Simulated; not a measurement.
# Ca2Ir2O6, a composed functional +U: a self-consistent calculation at fixed positions

Program: an electronic-structure code (development build), plane waves with its own PAW datasets. The cell is strained, with displaced atoms. It was generated, and needn't be a real material.

## Input

Lengths are in Å, energies in eV and positions fractional. Keys for the starting density, mixing and convergence are left out.

```yaml
crystal:
  lattice:
    - [3.098071, 0.032301, 0.021316]
    - [1.498152, -4.912847, -0.034567]
    - [-0.04961, -0.066816, -7.393141]
  atoms:
    - { symbol: Ca, position: [0.252265, 0.487903, 0.744798] }
    - { symbol: Ca, position: [0.738501, 0.49875, 0.245978] }
    - { symbol: Ir, position: [0.001188, 0.003676, 0.998101] }
    - { symbol: Ir, position: [0.991394, 0.007821, 0.508052] }
    - { symbol: O, position: [0.943675, 0.156529, 0.746596] }
    - { symbol: O, position: [0.079031, 0.859781, 0.252962] }
    - { symbol: O, position: [0.645755, 0.739701, 0.951587] }
    - { symbol: O, position: [0.360776, 0.248838, 0.458042] }
    - { symbol: O, position: [0.352382, 0.256626, 0.042067] }
    - { symbol: O, position: [0.608155, 0.744796, 0.555496] }
kpoints:
  mp_grid: { grid: [6, 4, 3], shift: [0.5, 0.5, 0.5] }
magnetization:
  spin_polarized: false
scf:
  occupations: { method: fermi_dirac }
  lower_state_search: "off"
hamiltonian:
  pseudopotentials: { kind: paw }
  xc: { exchange: { b88: 0.81, pbe: 0.19 }, correlation: pbe }
  hubbard:
    projectors: all-electron-ortho-atomic
    sites: [{ species: Ir, l: d, u: 4.75, j: 0.58 }]
basis:
  ecutwfc: 420
```

## Result

- Free energy: -30981.6576 eV per cell, -3098.1658 eV per atom (its zero depends on the PAW datasets)
- Energy extrapolated to zero smearing: -30981.5581 eV per cell
- Valence electrons: 90
- k-points at the start of the run: 36
- Spin: not polarised

Electrons near each atom are the smooth valence density's integral over a sphere (radii in Å: Ca 1.40, Ir 1.40, O 0.95). The spheres may overlap, only waves up to 11 Å⁻¹ are summed, and the values aren't ionic charges.

| Atom | Electrons |
|---|---|
| Ca 1 | 8.72 |
| Ca 2 | 8.59 |
| Ir 3 | 16.49 |
| Ir 4 | 16.63 |
| O 5 | 5.80 |
| O 6 | 5.71 |
| O 7 | 5.69 |
| O 8 | 5.76 |
| O 9 | 5.73 |
| O 10 | 5.70 |

Eigenvalues of the Hubbard occupation matrices (for one spin):

- Ir 3 5d: 0.41 0.44 0.81 0.96 0.98
- Ir 4 5d: 0.41 0.44 0.81 0.95 0.98

Long-wave Fourier components of the smooth valence density, as its integral over the cell times exp(-iG·r), in electrons:

| h k l | d, Å | Re | Im |
|---|---|---|---|
| 0 0 1 | 7.392 | -0.19 | 1.65 |
| 0 1 0 | 4.928 | 17.4 | -1.92 |
| 0 1 1 | 4.135 | 2.33 | 0.64 |
| 0 1 -1 | 4.066 | -3.19 | 0.20 |
| 0 0 2 | 3.696 | 16.5 | -2.05 |
| 0 1 2 | 2.982 | 24.8 | -0.66 |
| 1 0 0 | 2.972 | 15.3 | -0.79 |
| 1 1 0 | 2.938 | 14.2 | -2.00 |
| 0 1 -2 | 2.931 | 24.4 | -0.54 |
| 1 0 -1 | 2.775 | -2.69 | -0.28 |
| 1 0 1 | 2.741 | 3.96 | 0.92 |
| 1 1 -1 | 2.737 | 2.19 | 0.68 |
| 1 1 1 | 2.723 | -3.71 | -0.88 |
| 0 0 3 | 2.464 | 1.09 | 2.34 |

This state isn't known to be the ground state.
